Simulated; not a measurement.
# O4CaGeLi2, PBE: a self-consistent calculation at fixed positions

Program: an electronic-structure code (development build), plane waves with its own PAW datasets. The cell is strained, with displaced atoms. It was generated, and needn't be a real material.

## Input

Lengths are in Å, energies in eV and positions fractional. Keys for the starting density, mixing and convergence are left out.

```yaml
crystal:
  lattice:
    - [-2.553101, 2.616031, 3.29283]
    - [2.697603, -2.685242, 3.459426]
    - [2.521382, 2.653523, -3.346782]
  atoms:
    - { symbol: O, position: [0.323788, 0.32341, 0.37337] }
    - { symbol: O, position: [0.630451, 0.038454, 0.978782] }
    - { symbol: O, position: [0.952718, 0.968609, 0.593473] }
    - { symbol: O, position: [0.073829, 0.649112, 0.004962] }
    - { symbol: Ca, position: [0.491275, 0.504216, 0.012005] }
    - { symbol: Ge, position: [0.004713, 0.992937, 0.988784] }
    - { symbol: Li, position: [0.744489, 0.240523, 0.476134] }
    - { symbol: Li, position: [0.279677, 0.75316, 0.541237] }
kpoints:
  mp_grid: { grid: [5, 4, 5], shift: [0.5, 0.0, 0.5] }
magnetization:
  spin_polarized: false
scf:
  occupations: { method: fermi_dirac }
  lower_state_search: "off"
hamiltonian:
  pseudopotentials: { kind: paw }
  xc: pbe
basis:
  ecutwfc: 420
```

## Result

- Free energy: -8798.5235 eV per cell, -1099.8154 eV per atom (its zero depends on the PAW datasets)
- Energy extrapolated to zero smearing: -8798.5235 eV per cell
- Valence electrons: 54
- k-points at the start of the run: 51
- Spin: not polarised

Electrons near each atom are the smooth valence density's integral over a sphere (radii in Å: O 0.95, Ca 1.40, Ge 1.40, Li 1.40). The spheres may overlap, only waves up to 11 Å⁻¹ are summed, and the values aren't ionic charges.

| Atom | Electrons |
|---|---|
| O 1 | 5.80 |
| O 2 | 5.71 |
| O 3 | 5.71 |
| O 4 | 5.68 |
| Ca 5 | 8.49 |
| Ge 6 | 14.63 |
| Li 7 | 3.49 |
| Li 8 | 3.72 |

Long-wave Fourier components of the smooth valence density, as the integral over the cell of the density times exp(-iG·r), in electrons:

| h k l | d, Å | Re | Im |
|---|---|---|---|
| 0 1 0 | 4.214 | 9.06 | -0.04 |
| 0 1 -1 | 4.193 | 7.65 | -0.46 |
| 1 0 0 | 4.112 | 7.30 | -2.37 |
| 1 0 -1 | 4.043 | 6.96 | -2.34 |
| 1 -1 0 | 3.728 | 14.2 | 1.14 |
| 0 0 1 | 3.685 | 15.2 | 0.18 |
| 1 1 -1 | 3.373 | 6.36 | 0.27 |
| 1 -1 1 | 2.634 | 3.13 | -1.51 |
| 1 -1 -1 | 2.608 | 4.32 | 0.44 |
| 0 2 -1 | 2.559 | 16.4 | -13.0 |
| 1 1 0 | 2.509 | 15.2 | 12.5 |
| 1 1 -2 | 2.469 | 17.4 | 13.7 |
| 2 0 -1 | 2.447 | 15.9 | -14.8 |
| 1 -2 1 | 2.256 | 0.86 | 4.98 |

This state isn't known to be the ground state.
